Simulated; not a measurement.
# Te10Hf2, PBE: a self-consistent calculation at fixed positions

Program: an electronic-structure code (development build), plane waves with its own PAW datasets. The cell matches entry 1527386 of the Crystallography Open Database, at 0.971 times its volume per atom.

## Input

Lengths are in Å, energies in eV and positions fractional. Keys for the starting density, mixing and convergence are left out.

```yaml
crystal:
  lattice:
    - [3.935235, 0.0, 0.0]
    - [1.967617, -7.174776, 0.0]
    - [0.0, 0.0, -13.595041]
  atoms:
    - { symbol: Te, position: [0.6635, 0.673, 0.75] }
    - { symbol: Te, position: [0.3365, 0.327, 0.25] }
    - { symbol: Te, position: [0.2099, 0.5802, 0.5647] }
    - { symbol: Te, position: [0.7901, 0.4198, 0.0647] }
    - { symbol: Te, position: [0.7901, 0.4198, 0.4353] }
    - { symbol: Te, position: [0.2099, 0.5802, 0.9353] }
    - { symbol: Hf, position: [0.3143, 0.3714, 0.75] }
    - { symbol: Hf, position: [0.6857, 0.6286, 0.25] }
    - { symbol: Te, position: [0.9299, 0.1402, 0.8506] }
    - { symbol: Te, position: [0.0701, 0.8598, 0.3506] }
    - { symbol: Te, position: [0.0701, 0.8598, 0.1494] }
    - { symbol: Te, position: [0.9299, 0.1402, 0.6494] }
kpoints:
  mp_grid: { grid: [5, 3, 2], shift: [0.5, 0.5, 0.5] }
magnetization:
  spin_polarized: false
scf:
  occupations: { method: fermi_dirac }
  lower_state_search: "off"
hamiltonian:
  pseudopotentials: { kind: paw }
  xc: pbe
basis:
  ecutwfc: 420
```

## Result

- Free energy: -101247.3920 eV per cell, -8437.2827 eV per atom (its zero depends on the PAW datasets)
- Energy extrapolated to zero smearing: -101247.3840 eV per cell
- Valence electrons: 212
- k-points at the start of the run: 8
- Spin: not polarised

Electrons near each atom are the smooth valence density's integral over a sphere (radii in Å: Te 1.40, Hf 1.40). The spheres may overlap, only waves up to 11 Å⁻¹ are summed, and the values aren't ionic charges.

| Atom | Electrons |
|---|---|
| Te 1 | 14.13 |
| Te 2 | 14.13 |
| Te 3 | 14.08 |
| Te 4 | 14.08 |
| Te 5 | 14.08 |
| Te 6 | 14.08 |
| Hf 7 | 24.00 |
| Hf 8 | 24.00 |
| Te 9 | 14.14 |
| Te 10 | 14.14 |
| Te 11 | 14.14 |
| Te 12 | 14.14 |

Long-wave Fourier components of the smooth valence density, as its integral over the cell times exp(-iG·r), in electrons:

| h k l | d, Å | Re | Im |
|---|---|---|---|
| 0 1 0 | 7.175 | -59.9 | 0.00 |
| 0 0 2 | 6.798 | -53.9 | 0.00 |
| 0 1 1 | 6.345 | 33.1 | 0.00 |
| 0 1 -1 | 6.345 | -33.1 | 0.00 |
| 0 1 2 | 4.935 | 1.69 | 0.00 |
| 0 1 -2 | 4.935 | 1.69 | 0.00 |
| 0 1 3 | 3.831 | -18.1 | 0.00 |
| 0 1 -3 | 3.831 | 18.1 | 0.00 |
| 1 0 0 | 3.795 | 24.3 | 0.00 |
| 1 1 0 | 3.795 | 24.3 | 0.00 |
| 1 0 1 | 3.655 | 18.7 | 0.00 |
| 1 0 -1 | 3.655 | -18.7 | 0.00 |
| 1 1 1 | 3.655 | -18.7 | 0.00 |
| 1 1 -1 | 3.655 | 18.7 | 0.00 |

This state isn't known to be the ground state.
